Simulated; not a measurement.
# Ni2SrSb2, HSE06: a self-consistent calculation at fixed positions

Program: an electronic-structure code (development build), plane waves with its own PAW datasets. The cell matches entry 1538260 of the Crystallography Open Database, at 1.019 times its volume per atom.

## Input

Lengths are in Å, energies in eV and positions fractional. Keys for the starting density, mixing and convergence are left out.

```yaml
crystal:
  lattice:
    - [0.0, 4.447327, 0.0]
    - [4.447327, 0.0, 0.0]
    - [2.223664, 2.223664, -5.372512]
  atoms:
    - { symbol: Ni, position: [0.75, 0.25, 0.5], spin: 2.0 }
    - { symbol: Ni, position: [0.25, 0.75, 0.5], spin: 2.0 }
    - { symbol: Sr, position: [0.0, 0.0, 0.0], spin: 0.0 }
    - { symbol: Sb, position: [0.375, 0.375, 0.25], spin: 0.0 }
    - { symbol: Sb, position: [0.625, 0.625, 0.75], spin: 0.0 }
kpoints:
  mp_grid: { grid: [3, 3, 2], shift: [0, 0, 0] }
magnetization:
  spin_polarized: true
scf:
  occupations: { method: methfessel_paxton, width: 0.0178 }
hamiltonian:
  pseudopotentials: { kind: paw }
  xc: hse06
basis:
  ecutwfc: 420
```

## Result

The hybrid ran on the mesh above. Its free energy and density were then corrected to a 5×5×4 mesh, by adding the change that a PBE run showed between the two meshes.

- Free energy: -28202.2455 eV per cell, -5640.4491 eV per atom (its zero depends on the PAW datasets)
- Valence electrons: 76
- k-points at the start of the run: 8
- Spin: collinear
- Total spin moment of the cell: about 0.0 μB

Electrons near each atom are the smooth valence density's integral over a sphere (radii in Å: Ni 1.38, Sr 1.40, Sb 1.40). The spheres may overlap, only waves up to 11 Å⁻¹ are summed, and the values aren't ionic charges. The spin moments are the program's own, from other spheres that don't overlap.

| Atom | Electrons | Spin moment, μB |
|---|---|---|
| Ni 1 | 17.64 | 0.05 |
| Ni 2 | 17.64 | 0.05 |
| Sr 3 | 8.04 | 0.00 |
| Sb 4 | 13.31 | 0.00 |
| Sb 5 | 13.31 | 0.00 |

Long-wave Fourier components of the smooth valence density, as the integral over the cell of the density times exp(-iG·r), in electrons:

| h k l | d, Å | Re | Im |
|---|---|---|---|
| 0 0 1 | 5.372 | -25.4 | 0.00 |
| 0 1 0 | 4.109 | -9.29 | 0.00 |
| 0 1 1 | 4.109 | -9.30 | 0.00 |
| 1 0 0 | 4.109 | -9.29 | 0.00 |
| 1 0 1 | 4.109 | -9.30 | 0.00 |
| 1 -1 0 | 3.145 | -4.81 | 0.00 |
| 1 1 1 | 3.145 | -4.80 | 0.00 |
| 0 1 2 | 2.789 | 15.9 | 0.00 |
| 0 1 -1 | 2.789 | 15.9 | 0.00 |
| 1 0 2 | 2.789 | 15.9 | 0.00 |
| 1 0 -1 | 2.789 | 15.9 | 0.00 |
| 1 -1 -1 | 2.714 | 30.1 | 0.00 |
| 1 1 0 | 2.714 | 30.1 | 0.00 |
| 1 1 2 | 2.714 | 30.1 | 0.00 |

This state isn't known to be the ground state. The atoms' spin moments are those before the correction to the finer mesh.
